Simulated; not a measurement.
# Cs4F8O2Te2, PBE: a self-consistent calculation at fixed positions

Program: an electronic-structure code (development build), plane waves with its own PAW datasets. The cell is disordered. It was generated, and needn't be a real material.

## Input

Lengths are in Å, energies in eV and positions fractional. Keys for the starting density, mixing and convergence are left out.

```yaml
crystal:
  lattice:
    - [6.236582, -1.136778, 0.511024]
    - [0.760319, 6.910758, -0.273589]
    - [0.382981, 1.358694, 8.270826]
  atoms:
    - { symbol: Cs, position: [0.046092, 0.064972, 0.464641] }
    - { symbol: Cs, position: [0.185183, 0.540211, 0.677372] }
    - { symbol: F, position: [0.292522, 0.657754, 0.328263] }
    - { symbol: F, position: [0.864017, 0.436002, 0.984188] }
    - { symbol: F, position: [0.732237, 0.372086, 0.766266] }
    - { symbol: F, position: [0.828134, 0.123661, 0.170976] }
    - { symbol: F, position: [0.049116, 0.457928, 0.126499] }
    - { symbol: F, position: [0.373421, 0.082021, 0.746856] }
    - { symbol: F, position: [0.239753, 0.628827, 0.006641] }
    - { symbol: F, position: [0.116615, 0.132649, 0.830705] }
    - { symbol: Cs, position: [0.430812, 0.25023, 0.056894] }
    - { symbol: Cs, position: [0.683481, 0.799663, 0.86771] }
    - { symbol: O, position: [0.551345, 0.671404, 0.215142] }
    - { symbol: O, position: [0.00622, 0.906357, 0.152411] }
    - { symbol: Te, position: [0.760602, 0.43457, 0.314323] }
    - { symbol: Te, position: [0.552124, 0.855656, 0.426904] }
kpoints:
  mp_grid: { grid: [3, 3, 2], shift: [0.5, 0.5, 0.0] }
magnetization:
  spin_polarized: false
scf:
  occupations: { method: fermi_dirac }
  lower_state_search: "off"
hamiltonian:
  pseudopotentials: { kind: paw }
  xc: pbe
basis:
  ecutwfc: 420
```

## Result

- Free energy: -44229.5641 eV per cell, -2764.3478 eV per atom (its zero depends on the PAW datasets)
- Energy extrapolated to zero smearing: -44229.2941 eV per cell
- Valence electrons: 136
- k-points at the start of the run: 10
- Spin: not polarised

Electrons near each atom are the smooth valence density's integral over a sphere (radii in Å: Cs 1.40, F 0.96, O 0.95, Te 1.40). The spheres may overlap, only waves up to 11 Å⁻¹ are summed, and the values aren't ionic charges.

| Atom | Electrons |
|---|---|
| Cs 1 | 6.71 |
| Cs 2 | 6.70 |
| F 3 | 6.59 |
| F 4 | 6.53 |
| F 5 | 6.55 |
| F 6 | 6.53 |
| F 7 | 6.54 |
| F 8 | 6.53 |
| F 9 | 6.57 |
| F 10 | 6.52 |
| Cs 11 | 6.72 |
| Cs 12 | 6.69 |
| O 13 | 5.36 |
| O 14 | 5.18 |
| Te 15 | 13.78 |
| Te 16 | 13.88 |

Long-wave Fourier components of the smooth valence density, as its integral over the cell times exp(-iG·r), in electrons:

| h k l | d, Å | Re | Im |
|---|---|---|---|
| 0 0 1 | 8.276 | 9.80 | -19.0 |
| 0 1 0 | 6.875 | -10.8 | 0.47 |
| 1 0 0 | 6.307 | 0.51 | 8.09 |
| 0 1 1 | 5.679 | -0.72 | -2.22 |
| 1 0 1 | 5.293 | 27.1 | -1.92 |
| 0 1 -1 | 4.969 | -22.3 | -19.8 |
| 1 -1 0 | 4.863 | -14.5 | 10.0 |
| 1 0 -1 | 4.779 | -0.35 | -1.73 |
| 1 1 0 | 4.459 | 2.33 | -23.5 |
| 1 1 1 | 4.222 | -3.09 | -4.60 |
| 1 -1 -1 | 4.219 | -11.5 | -12.9 |
| 1 -1 1 | 4.167 | 11.0 | -0.75 |
| 0 0 2 | 4.138 | -12.9 | 11.4 |
| 0 1 2 | 3.778 | -4.06 | 11.7 |

This state isn't known to be the ground state.
